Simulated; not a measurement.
# PbP, a composed functional: a self-consistent calculation at fixed positions

Program: an electronic-structure code (development build), plane waves with its own PAW datasets. The cell is a known structure type with other elements put in, at an estimated volume. It was generated, and needn't be a real material.

## Input

Lengths are in Å, energies in eV and positions fractional. Keys for the starting density, mixing and convergence are left out.

```yaml
crystal:
  lattice:
    - [0.0, 3.027551, 3.027551]
    - [3.027551, 0.0, 3.027551]
    - [3.027551, 3.027551, 0.0]
  atoms:
    - { symbol: Pb, position: [0.0, 0.0, 0.0] }
    - { symbol: P, position: [0.25, 0.25, 0.25] }
kpoints:
  mp_grid: { grid: [3, 3, 3], shift: [0, 0, 0] }
magnetization:
  spin_polarized: false
scf:
  occupations: { method: methfessel_paxton, width: 0.0856 }
hamiltonian:
  pseudopotentials: { kind: paw }
  xc:
    exchange: pbe
    correlation: pbe
    exx: { coeff: 0.188, omega: 0.332 }
basis:
  ecutwfc: 420
```

## Result

The hybrid ran on the mesh above. Its free energy and density were then corrected to a 5×5×5 mesh, by adding the change that a PBE run showed between the two meshes.

- Free energy: -12664.1870 eV per cell, -6332.0935 eV per atom (its zero depends on the PAW datasets)
- Valence electrons: 19
- k-points at the start of the run: 4
- Spin: not polarised

Electrons near each atom are the smooth valence density's integral over a sphere (radii in Å: Pb 1.40, P 1.39). The spheres may overlap, only waves up to 11 Å⁻¹ are summed, and the values aren't ionic charges.

| Atom | Electrons |
|---|---|
| Pb 1 | 12.14 |
| P 2 | 4.51 |

Long-wave Fourier components of the smooth valence density, as its integral over the cell times exp(-iG·r), in electrons:

| h k l | d, Å | Re | Im |
|---|---|---|---|
| 0 0 1 | 3.496 | 8.61 | -2.41 |
| 0 1 0 | 3.496 | 8.61 | -2.41 |
| 1 0 0 | 3.496 | 8.61 | -2.41 |
| 1 1 1 | 3.496 | 8.61 | 2.41 |
| 0 1 1 | 3.028 | 5.77 | 0.00 |
| 1 0 1 | 3.028 | 5.77 | 0.00 |
| 1 1 0 | 3.028 | 5.77 | 0.00 |
| 0 1 -1 | 2.141 | 5.32 | 0.00 |
| 1 0 -1 | 2.141 | 5.32 | 0.00 |
| 1 1 2 | 2.141 | 5.32 | 0.00 |
| 1 2 1 | 2.141 | 5.32 | 0.00 |
| 1 -1 0 | 2.141 | 5.32 | 0.00 |
| 2 1 1 | 2.141 | 5.32 | 0.00 |
| 0 1 2 | 1.826 | 3.56 | 0.05 |

This state isn't known to be the ground state.
